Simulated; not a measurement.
# K2Sb2O6, PBE: a self-consistent calculation at fixed positions

Program: an electronic-structure code (development build), plane waves with its own PAW datasets. The cell is strained, with displaced atoms. It was generated, and needn't be a real material.

## Input

Lengths are in Å, energies in eV and positions fractional. Keys for the starting density, mixing and convergence are left out.

```yaml
crystal:
  lattice:
    - [2.170662, -5.006876, -0.005942]
    - [2.092765, -2.083862, -4.708207]
    - [4.694255, 4.94329, 0.082718]
  atoms:
    - { symbol: K, position: [0.7386, 0.640083, 0.070077] }
    - { symbol: K, position: [0.291602, 0.336862, 0.942339] }
    - { symbol: Sb, position: [0.316937, 0.833293, 0.489962] }
    - { symbol: Sb, position: [0.687938, 0.148751, 0.516703] }
    - { symbol: O, position: [0.769516, 0.794747, 0.672001] }
    - { symbol: O, position: [0.159759, 0.09494, 0.668525] }
    - { symbol: O, position: [0.436169, 0.472623, 0.645206] }
    - { symbol: O, position: [0.294066, 0.204604, 0.360232] }
    - { symbol: O, position: [0.847988, 0.912748, 0.350947] }
    - { symbol: O, position: [0.577324, 0.508045, 0.340461] }
kpoints:
  mp_grid: { grid: [4, 4, 3], shift: [0.0, 0.0, 0.5] }
magnetization:
  spin_polarized: false
scf:
  occupations: { method: fermi_dirac }
  lower_state_search: "off"
hamiltonian:
  pseudopotentials: { kind: paw }
  xc: pbe
basis:
  ecutwfc: 420
```

## Result

- Free energy: -19446.7679 eV per cell, -1944.6768 eV per atom (its zero depends on the PAW datasets)
- Energy extrapolated to zero smearing: -19446.7678 eV per cell
- Valence electrons: 84
- k-points at the start of the run: 26
- Spin: not polarised

Electrons near each atom are the smooth valence density's integral over a sphere (radii in Å: K 1.40, Sb 1.40, O 0.95). The spheres may overlap, only waves up to 11 Å⁻¹ are summed, and the values aren't ionic charges.

| Atom | Electrons |
|---|---|
| K 1 | 7.89 |
| K 2 | 7.91 |
| Sb 3 | 13.44 |
| Sb 4 | 14.16 |
| O 5 | 5.66 |
| O 6 | 5.67 |
| O 7 | 5.71 |
| O 8 | 5.76 |
| O 9 | 5.78 |
| O 10 | 5.63 |

Long-wave Fourier components of the smooth valence density, as its integral over the cell times exp(-iG·r), in electrons:

| h k l | d, Å | Re | Im |
|---|---|---|---|
| 0 0 1 | 6.129 | -30.5 | 0.74 |
| 0 1 0 | 4.719 | 5.85 | -0.72 |
| 1 1 0 | 4.592 | 1.77 | 3.00 |
| 1 0 -1 | 4.558 | 3.65 | -1.08 |
| 1 0 0 | 4.265 | -15.2 | 0.75 |
| 1 1 -1 | 4.251 | -17.3 | -1.52 |
| 0 1 1 | 4.197 | -16.1 | 1.34 |
| 0 1 -1 | 3.404 | -19.0 | -1.58 |
| 1 1 1 | 3.284 | -19.1 | -2.04 |
| 1 0 -2 | 3.253 | -15.7 | -0.54 |
| 0 0 2 | 3.064 | 14.3 | -0.38 |
| 1 0 1 | 2.948 | 12.2 | 1.29 |
| 1 1 -2 | 2.930 | 9.67 | 1.69 |
| 0 1 2 | 2.865 | 9.80 | 0.14 |

This state isn't known to be the ground state.
